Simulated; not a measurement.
# Sb2Tb2Yb, PBE: a self-consistent calculation at fixed positions

Program: an electronic-structure code (development build), plane waves with its own PAW datasets. The cell is a known structure type with other elements put in, at an estimated volume. It was generated, and needn't be a real material.

## Input

Lengths are in Å, energies in eV and positions fractional. Keys for the starting density, mixing and convergence are left out.

```yaml
crystal:
  lattice:
    - [0.0, 4.733413, 0.0]
    - [4.733413, 0.0, 0.0]
    - [2.366706, 2.366706, -6.404249]
  atoms:
    - { symbol: Sb, position: [0.3863, 0.3863, 0.2274] }
    - { symbol: Sb, position: [0.6137, 0.6137, 0.7726] }
    - { symbol: Tb, position: [0.75, 0.25, 0.5] }
    - { symbol: Tb, position: [0.25, 0.75, 0.5] }
    - { symbol: Yb, position: [0.0, 0.0, 0.0] }
kpoints:
  mp_grid: { grid: [4, 4, 3], shift: [0.5, 0.5, 0.0] }
magnetization:
  spin_polarized: false
scf:
  occupations: { method: gaussian, width: 0.21 }
  lower_state_search: "off"
hamiltonian:
  pseudopotentials: { kind: paw }
  xc: pbe
basis:
  ecutwfc: 420
```

## Result

- Free energy: -46644.0631 eV per cell, -9328.8126 eV per atom (its zero depends on the PAW datasets)
- Energy extrapolated to zero smearing: -46643.4336 eV per cell
- Valence electrons: 92
- k-points at the start of the run: 16
- Spin: not polarised

Electrons near each atom are the smooth valence density's integral over a sphere (radii in Å: Sb 1.40, Tb 1.40, Yb 1.40). The spheres may overlap, only waves up to 11 Å⁻¹ are summed, and the values aren't ionic charges.

| Atom | Electrons |
|---|---|
| Sb 1 | 13.34 |
| Sb 2 | 13.34 |
| Tb 3 | 17.04 |
| Tb 4 | 17.04 |
| Yb 5 | 21.91 |

Long-wave Fourier components of the smooth valence density, as its integral over the cell times exp(-iG·r), in electrons:

| h k l | d, Å | Re | Im |
|---|---|---|---|
| 0 0 1 | 6.404 | -8.09 | 0.00 |
| 0 1 0 | 4.440 | 2.23 | 0.00 |
| 0 1 1 | 4.440 | 2.23 | 0.00 |
| 1 0 0 | 4.440 | 2.23 | 0.00 |
| 1 0 1 | 4.440 | 2.23 | 0.00 |
| 1 1 1 | 3.347 | 11.7 | 0.00 |
| 1 -1 0 | 3.347 | 11.7 | 0.00 |
| 0 0 2 | 3.202 | 23.2 | 0.00 |
| 0 1 2 | 3.170 | 27.1 | 0.00 |
| 0 1 -1 | 3.170 | 27.1 | 0.00 |
| 1 0 2 | 3.170 | 27.1 | 0.00 |
| 1 0 -1 | 3.170 | 27.1 | 0.00 |
| 1 1 0 | 2.966 | 41.9 | 0.00 |
| 1 1 2 | 2.966 | 41.9 | 0.00 |

This state isn't known to be the ground state.
